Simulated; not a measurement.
# C6Sc2Al6, a composed functional: a self-consistent calculation at fixed positions

Program: an electronic-structure code (development build), plane waves with its own PAW datasets. The cell is strained, with displaced atoms. It was generated, and needn't be a real material.

## Input

Lengths are in Å, energies in eV and positions fractional. Keys for the starting density, mixing and convergence are left out.

```yaml
crystal:
  lattice:
    - [3.409266, 0.011735, -0.008132]
    - [-1.69447, 2.901206, -0.04818]
    - [-0.040665, -0.30166, 16.437857]
  atoms:
    - { symbol: C, position: [0.303722, 0.680338, 0.245563] }
    - { symbol: C, position: [0.663093, 0.326781, 0.751406] }
    - { symbol: C, position: [0.381753, 0.672654, 0.589141] }
    - { symbol: C, position: [0.645037, 0.313569, 0.089736] }
    - { symbol: C, position: [0.345371, 0.702884, 0.914881] }
    - { symbol: C, position: [0.68306, 0.383183, 0.410431] }
    - { symbol: Sc, position: [0.983622, 0.012406, 0.003761] }
    - { symbol: Sc, position: [0.969063, 0.987505, 0.504475] }
    - { symbol: Al, position: [0.339263, 0.689276, 0.126659] }
    - { symbol: Al, position: [0.67151, 0.374477, 0.626953] }
    - { symbol: Al, position: [0.326447, 0.669008, 0.355277] }
    - { symbol: Al, position: [0.667987, 0.365533, 0.875743] }
    - { symbol: Al, position: [0.348519, 0.680741, 0.744573] }
    - { symbol: Al, position: [0.7041, 0.356238, 0.241728] }
kpoints:
  mp_grid: { grid: [6, 6, 2], shift: [0.5, 0.0, 0.5] }
magnetization:
  spin_polarized: false
scf:
  occupations: { method: fermi_dirac }
  lower_state_search: "off"
hamiltonian:
  pseudopotentials: { kind: paw }
  xc: { exchange: { pbe: 0.37, rpw86: 0.63 }, correlation: pbe }
basis:
  ecutwfc: 420
```

## Result

- Free energy: -9084.2803 eV per cell, -648.8772 eV per atom (its zero depends on the PAW datasets)
- Energy extrapolated to zero smearing: -9084.2666 eV per cell
- Valence electrons: 64
- k-points at the start of the run: 36
- Spin: not polarised

Electrons near each atom are the smooth valence density's integral over a sphere (radii in Å: C 1.06, Sc 1.40, Al 1.40). The spheres may overlap, only waves up to 11 Å⁻¹ are summed, and the values aren't ionic charges.

| Atom | Electrons |
|---|---|
| C 1 | 4.33 |
| C 2 | 4.15 |
| C 3 | 3.97 |
| C 4 | 3.95 |
| C 5 | 3.89 |
| C 6 | 3.76 |
| Sc 7 | 9.84 |
| Sc 8 | 9.77 |
| Al 9 | 3.09 |
| Al 10 | 3.03 |
| Al 11 | 2.95 |
| Al 12 | 2.84 |
| Al 13 | 2.95 |
| Al 14 | 3.10 |

Long-wave Fourier components of the smooth valence density, as its integral over the cell times exp(-iG·r), in electrons:

| h k l | d, Å | Re | Im |
|---|---|---|---|
| 0 0 1 | 16.430 | 0.52 | -0.29 |
| 0 0 2 | 8.215 | 13.7 | -1.71 |
| 0 0 3 | 5.476 | 0.20 | 0.62 |
| 0 0 4 | 4.107 | 12.2 | -1.18 |
| 0 0 5 | 3.286 | 0.35 | 0.84 |
| 1 0 0 | 2.949 | 2.98 | 2.14 |
| 1 -1 0 | 2.932 | 3.69 | 1.23 |
| 1 0 -1 | 2.914 | 0.76 | -0.28 |
| 0 1 0 | 2.906 | 3.96 | 0.93 |
| 1 -1 1 | 2.893 | -1.68 | 0.95 |
| 1 0 1 | 2.892 | -0.92 | -2.08 |
| 0 1 -1 | 2.879 | 0.68 | -1.68 |
| 1 -1 -1 | 2.879 | -1.08 | -0.57 |
| 0 1 1 | 2.844 | 1.47 | -0.88 |

This state isn't known to be the ground state.
